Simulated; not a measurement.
# ReTmO5CBa2, PBE: a self-consistent calculation at fixed positions

Program: an electronic-structure code (development build), plane waves with its own PAW datasets. The cell is a crystal's, with a point defect. It was generated, and needn't be a real material.

## Input

Lengths are in Å, energies in eV and positions fractional. Keys for the starting density, mixing and convergence are left out.

```yaml
crystal:
  lattice:
    - [-0.064725, 4.368494, 4.254175]
    - [4.257577, -0.008723, 4.198173]
    - [4.255103, 4.310018, -0.006249]
  atoms:
    - { symbol: Re, position: [0.10082, 0.955525, 0.955357] }
    - { symbol: Tm, position: [0.513026, 0.491112, 0.466127] }
    - { symbol: O, position: [0.737144, 0.22445, 0.273477] }
    - { symbol: O, position: [0.206456, 0.696464, 0.328601] }
    - { symbol: O, position: [0.276301, 0.705149, 0.797275] }
    - { symbol: O, position: [0.753483, 0.245244, 0.735242] }
    - { symbol: C, position: [0.201034, 0.340016, 0.740589] }
    - { symbol: O, position: [0.75695, 0.762113, 0.263338] }
    - { symbol: Ba, position: [0.255268, 0.177997, 0.323853] }
    - { symbol: Ba, position: [0.765843, 0.695618, 0.753998] }
kpoints:
  mp_grid: { grid: [4, 4, 4], shift: [0.0, 0.5, 0.0] }
magnetization:
  spin_polarized: false
scf:
  occupations: { method: cold, width: 0.0622 }
  lower_state_search: "off"
hamiltonian:
  pseudopotentials: { kind: paw }
  xc: pbe
total_charge: -1
basis:
  ecutwfc: 420
```

## Result

- Free energy: -38755.7767 eV per cell, -3875.5777 eV per atom (its zero depends on the PAW datasets)
- Energy extrapolated to zero smearing: -38755.7863 eV per cell
- Valence electrons: 93
- k-points at the start of the run: 32
- Spin: not polarised

Electrons near each atom are the smooth valence density's integral over a sphere (radii in Å: Re 1.40, Tm 1.40, O 0.95, C 1.06, Ba 1.40). The spheres may overlap, only waves up to 11 Å⁻¹ are summed, and the values aren't ionic charges.

| Atom | Electrons |
|---|---|
| Re 1 | 13.79 |
| Tm 2 | 21.80 |
| O 3 | 5.65 |
| O 4 | 5.67 |
| O 5 | 5.78 |
| O 6 | 5.56 |
| C 7 | 3.68 |
| O 8 | 5.60 |
| Ba 9 | 7.43 |
| Ba 10 | 7.49 |

Long-wave Fourier components of the smooth valence density, as its integral over the cell times exp(-iG·r), in electrons:

| h k l | d, Å | Re | Im |
|---|---|---|---|
| 1 0 0 | 5.019 | -8.14 | -2.57 |
| 0 1 0 | 4.931 | -11.2 | 4.32 |
| 0 0 1 | 4.929 | -13.6 | -1.87 |
| 1 1 1 | 4.919 | -3.87 | -2.46 |
| 1 0 1 | 4.343 | 25.9 | 0.66 |
| 0 1 1 | 4.288 | 24.1 | 6.40 |
| 1 1 0 | 4.229 | 29.5 | -1.49 |
| 1 -1 0 | 3.075 | 15.6 | -7.13 |
| 2 1 1 | 3.047 | 22.0 | -5.48 |
| 1 0 -1 | 3.033 | 18.7 | -9.69 |
| 1 1 2 | 3.028 | 18.7 | 8.35 |
| 0 1 -1 | 3.013 | 23.1 | 3.55 |
| 1 2 1 | 2.989 | 22.9 | 12.4 |
| 2 0 1 | 2.633 | -10.4 | -3.71 |

This state isn't known to be the ground state.
